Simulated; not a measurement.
# CuCd2Au, PBE with spin-orbit coupling: a self-consistent calculation at fixed positions

Program: an electronic-structure code (development build), plane waves with its own PAW datasets. The cell is a known structure type with other elements put in, then strained and with its atoms displaced. It was generated, and needn't be a real material.

## Input

Lengths are in Å, energies in eV and positions fractional. Keys for the starting density, mixing and convergence are left out.

```yaml
crystal:
  lattice:
    - [0.002134, 3.257151, 3.138889]
    - [3.251744, -0.037919, 3.178942]
    - [3.303487, 3.348946, -0.089661]
  atoms:
    - { symbol: Cu, position: [0.063312, 0.975011, 0.96583], spin: 1, spin_axis: [0.70213, 0.71179, -0.01906] }
    - { symbol: Cd, position: [0.206963, 0.292167, 0.240506] }
    - { symbol: Cd, position: [0.822513, 0.753395, 0.755501] }
    - { symbol: Au, position: [0.436805, 0.482967, 0.582714] }
kpoints:
  mp_grid: { grid: [5, 5, 5], shift: [0.0, 0.5, 0.5] }
magnetization:
  noncollinear: true
  spin_orbit: true
scf:
  occupations: { method: fermi_dirac }
hamiltonian:
  pseudopotentials: { kind: paw_fr }
  xc: pbe
basis:
  ecutwfc: 420
```

## Result

- Free energy: -36325.3817 eV per cell, -9081.3454 eV per atom (its zero depends on the PAW datasets)
- Energy extrapolated to zero smearing: -36325.3681 eV per cell
- Valence electrons: 78
- k-points at the start of the run: 125
- Spin: spinor wavefunctions, with every site's spin moment under 0.01 μB

Electrons near each atom are the smooth valence density's integral over a sphere (radii in Å: Cu 1.40, Cd 1.40, Au 1.40). The spheres may overlap, only waves up to 11 Å⁻¹ are summed, and the values aren't ionic charges.

| Atom | Electrons |
|---|---|
| Cu 1 | 18.43 |
| Cd 2 | 18.91 |
| Cd 3 | 19.07 |
| Au 4 | 18.08 |

Long-wave Fourier components of the smooth valence density, as its integral over the cell times exp(-iG·r), in electrons:

| h k l | d, Å | Re | Im |
|---|---|---|---|
| 0 0 1 | 3.861 | 4.93 | 10.4 |
| 0 1 0 | 3.781 | -1.75 | 1.55 |
| 1 1 1 | 3.721 | -6.34 | 1.73 |
| 1 0 0 | 3.720 | 12.7 | -12.5 |
| 1 0 1 | 3.320 | 1.39 | -2.22 |
| 0 1 1 | 3.276 | -2.50 | 4.15 |
| 1 1 0 | 3.202 | -1.11 | 8.80 |
| 0 1 -1 | 2.352 | 41.4 | 1.15 |
| 1 1 2 | 2.350 | 40.5 | -6.50 |
| 1 -1 0 | 2.313 | 38.2 | -3.17 |
| 1 0 -1 | 2.307 | 36.0 | -2.50 |
| 1 2 1 | 2.273 | 40.4 | -5.10 |
| 2 1 1 | 2.260 | 35.1 | -7.16 |
| 1 0 2 | 2.027 | -2.53 | 5.21 |

This state isn't known to be the ground state.
